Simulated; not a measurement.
# RuRhGe2Sm, PBE: a self-consistent calculation at fixed positions

Program: an electronic-structure code (development build), plane waves with its own PAW datasets. The cell is a crystal's, with a point defect. It was generated, and needn't be a real material.

## Input

Lengths are in Å, energies in eV and positions fractional. Keys for the starting density, mixing and convergence are left out.

```yaml
crystal:
  lattice:
    - [0.022099, 4.027445, -0.013071]
    - [4.090089, 0.022099, -0.053105]
    - [2.12283, 2.041197, -5.09502]
  atoms:
    - { symbol: Ru, position: [0.75925, 0.240171, 0.508971] }
    - { symbol: Rh, position: [0.266397, 0.766257, 0.472784] }
    - { symbol: Ge, position: [0.369815, 0.382634, 0.255356] }
    - { symbol: Ge, position: [0.607945, 0.614988, 0.743671] }
    - { symbol: Sm, position: [0.00221, 0.989693, 0.008586] }
kpoints:
  mp_grid: { grid: [5, 5, 4], shift: [0.5, 0.5, 0.0] }
magnetization:
  spin_polarized: true
scf:
  occupations: { method: gaussian, width: 0.0177 }
hamiltonian:
  pseudopotentials: { kind: paw }
  xc: pbe
basis:
  ecutwfc: 420
```

## Result

- Free energy: -29118.9650 eV per cell, -5823.7930 eV per atom (its zero depends on the PAW datasets)
- Energy extrapolated to zero smearing: -29118.9642 eV per cell
- Valence electrons: 77
- k-points at the start of the run: 51
- Spin: collinear
- Total spin moment of the cell: about 5.7 μB

Electrons near each atom are the smooth valence density's integral over a sphere (radii in Å: Ru 1.40, Rh 1.40, Ge 1.40, Sm 1.40). The spheres may overlap, only waves up to 11 Å⁻¹ are summed, and the values aren't ionic charges. The spin moments are the program's own, from other spheres that don't overlap.

| Atom | Electrons | Spin moment, μB |
|---|---|---|
| Ru 1 | 15.52 | -0.04 |
| Rh 2 | 16.67 | -0.02 |
| Ge 3 | 13.75 | -0.01 |
| Ge 4 | 13.59 | 0.00 |
| Sm 5 | 13.83 | 5.50 |

Long-wave Fourier components of the smooth valence density, as its integral over the cell times exp(-iG·r), in electrons:

| h k l | d, Å | Re | Im |
|---|---|---|---|
| 0 0 1 | 5.061 | -15.8 | -2.38 |
| 0 1 1 | 3.826 | -2.45 | -1.03 |
| 0 1 0 | 3.757 | -3.63 | 1.56 |
| 1 0 1 | 3.750 | -5.80 | -0.67 |
| 1 0 0 | 3.734 | -5.96 | -2.24 |
| 1 1 1 | 2.885 | 7.39 | 2.35 |
| 1 -1 0 | 2.854 | 7.58 | 1.65 |
| 0 1 2 | 2.636 | 19.1 | 0.63 |
| 1 0 2 | 2.594 | 24.8 | -0.74 |
| 1 0 -1 | 2.578 | 22.3 | 1.79 |
| 0 1 -1 | 2.570 | 16.1 | 0.19 |
| 1 1 2 | 2.531 | 21.4 | -0.30 |
| 0 0 2 | 2.530 | 6.22 | 1.26 |
| 1 -1 -1 | 2.501 | 23.0 | -2.29 |

This state isn't known to be the ground state. An open f shell has many self-consistent states, and a run often ends in a higher one.
